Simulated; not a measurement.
# Fe2Cl2O2, PBE +U: a self-consistent calculation at fixed positions

Program: an electronic-structure code (development build), plane waves with its own PAW datasets. The cell matches entry 2106381 of the Crystallography Open Database, at 0.978 times its volume per atom.

## Input

Lengths are in Å, energies in eV and positions fractional. Keys for the starting density, mixing and convergence are left out.

```yaml
crystal:
  lattice:
    - [3.75193563, 0.0, 0.0]
    - [0.0, 7.85822073, 0.0]
    - [0.0, 0.0, 3.27748451]
  atoms:
    - { symbol: Fe, position: [0.25, 0.11568, 0.75] }
    - { symbol: Fe, position: [0.75, 0.88432, 0.25] }
    - { symbol: Cl, position: [0.25, 0.33003, 0.25] }
    - { symbol: Cl, position: [0.75, 0.66997, 0.75] }
    - { symbol: O, position: [0.25, 0.95168, 0.25] }
    - { symbol: O, position: [0.75, 0.04832, 0.75] }
kpoints:
  mp_grid: { grid: [5, 3, 6], shift: [0.5, 0.5, 0.5] }
magnetization:
  spin_polarized: true
scf:
  occupations: { method: fermi_dirac }
hamiltonian:
  pseudopotentials: { kind: paw }
  xc: pbe
  hubbard:
    projectors: all-electron-ortho-atomic
    sites: [{ species: Fe, l: d, u_eff: 3.13 }]
basis:
  ecutwfc: 420
```

## Result

- Free energy: -12253.0819 eV per cell, -2042.1803 eV per atom (its zero depends on the PAW datasets)
- Energy extrapolated to zero smearing: -12253.0807 eV per cell
- Valence electrons: 58
- k-points at the start of the run: 45 (the crystal's symmetry wasn't imposed)
- Spin: collinear
- Total spin moment of the cell: about 0.0 μB

Electrons near each atom are the smooth valence density's integral over a sphere (radii in Å: Fe 1.40, Cl 1.28, O 0.95). The spheres may overlap, only waves up to 11 Å⁻¹ are summed, and the values aren't ionic charges. The spin moments are the program's own, from other spheres that don't overlap.

| Atom | Electrons | Spin moment, μB |
|---|---|---|
| Fe 1 | 15.72 | -3.77 |
| Fe 2 | 15.72 | 3.77 |
| Cl 3 | 6.26 | -0.19 |
| Cl 4 | 6.26 | 0.19 |
| O 5 | 5.76 | 0.01 |
| O 6 | 5.76 | -0.01 |

Long-wave Fourier components of the smooth valence density, as its integral over the cell times exp(-iG·r), in electrons:

| h k l | d, Å | Re | Im |
|---|---|---|---|
| 0 1 0 | 7.858 | 27.2 | 0.00 |
| 0 2 0 | 3.929 | 6.24 | 0.00 |
| 1 1 0 | 3.386 | -20.0 | 0.00 |
| 1 -1 0 | 3.386 | 20.0 | 0.00 |
| 0 1 1 | 3.025 | 11.3 | 0.00 |
| 0 1 -1 | 3.025 | -11.3 | 0.00 |
| 1 2 0 | 2.713 | -11.2 | 0.00 |
| 1 -2 0 | 2.713 | 11.2 | 0.00 |
| 0 3 0 | 2.619 | -1.19 | 0.00 |
| 0 2 1 | 2.517 | 28.8 | 0.00 |
| 0 2 -1 | 2.517 | -28.8 | 0.00 |
| 1 0 1 | 2.468 | 7.05 | 0.00 |
| 1 0 -1 | 2.468 | -7.05 | 0.00 |
| 1 1 1 | 2.355 | 9.35 | 0.00 |

This state isn't known to be the ground state.
